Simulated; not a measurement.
# BSc2Si2, PBE: a self-consistent calculation at fixed positions

Program: an electronic-structure code (development build), plane waves with its own PAW datasets. The cell is a known structure type with other elements put in, at an estimated volume, with no exact symmetry. It was generated, and needn't be a real material.

## Input

Lengths are in Å, energies in eV and positions fractional. Keys for the starting density, mixing and convergence are left out.

```yaml
crystal:
  lattice:
    - [-0.01169921, 3.71219892, -0.01737]
    - [3.69944894, -0.01169921, -0.02136517]
    - [1.87815879, 1.87812363, -5.90080662]
  atoms:
    - { symbol: B, position: [0.984635, 0.016092, 0.001733] }
    - { symbol: Sc, position: [0.344726, 0.369283, 0.303775] }
    - { symbol: Sc, position: [0.671152, 0.66521, 0.697884] }
    - { symbol: Si, position: [0.164024, 0.152938, 0.707897] }
    - { symbol: Si, position: [0.866032, 0.854745, 0.260942] }
kpoints:
  mp_grid: { grid: [5, 5, 3], shift: [0.0, 0.5, 0.0] }
magnetization:
  spin_polarized: false
scf:
  occupations: { method: cold, width: 0.0242 }
  lower_state_search: "off"
hamiltonian:
  pseudopotentials: { kind: paw }
  xc: pbe
basis:
  ecutwfc: 420
```

## Result

- Free energy: -5696.6297 eV per cell, -1139.3259 eV per atom (its zero depends on the PAW datasets)
- Energy extrapolated to zero smearing: -5696.6297 eV per cell
- Valence electrons: 33
- k-points at the start of the run: 38
- Spin: not polarised

Electrons near each atom are the smooth valence density's integral over a sphere (radii in Å: B 1.15, Sc 1.40, Si 1.40). The spheres may overlap, only waves up to 11 Å⁻¹ are summed, and the values aren't ionic charges.

| Atom | Electrons |
|---|---|
| B 1 | 3.43 |
| Sc 2 | 9.80 |
| Sc 3 | 9.71 |
| Si 4 | 4.12 |
| Si 5 | 4.35 |

Long-wave Fourier components of the smooth valence density, as its integral over the cell times exp(-iG·r), in electrons:

| h k l | d, Å | Re | Im |
|---|---|---|---|
| 0 0 1 | 5.881 | -4.63 | -0.10 |
| 1 0 1 | 3.550 | -4.91 | 0.69 |
| 0 1 1 | 3.541 | -3.76 | 0.90 |
| 1 0 0 | 3.530 | -3.53 | 0.35 |
| 0 1 0 | 3.517 | -4.63 | 0.70 |
| 0 0 2 | 2.941 | -10.3 | -0.42 |
| 1 0 2 | 2.708 | 10.8 | -0.76 |
| 0 1 2 | 2.706 | 11.1 | -1.77 |
| 1 0 -1 | 2.683 | 11.1 | -0.06 |
| 0 1 -1 | 2.675 | 10.7 | -1.02 |
| 1 -1 0 | 2.629 | 13.7 | 0.76 |
| 1 1 1 | 2.612 | 13.5 | -1.83 |
| 1 -1 -1 | 2.401 | -3.45 | -0.02 |
| 1 1 2 | 2.400 | -1.88 | 0.40 |

This state isn't known to be the ground state.
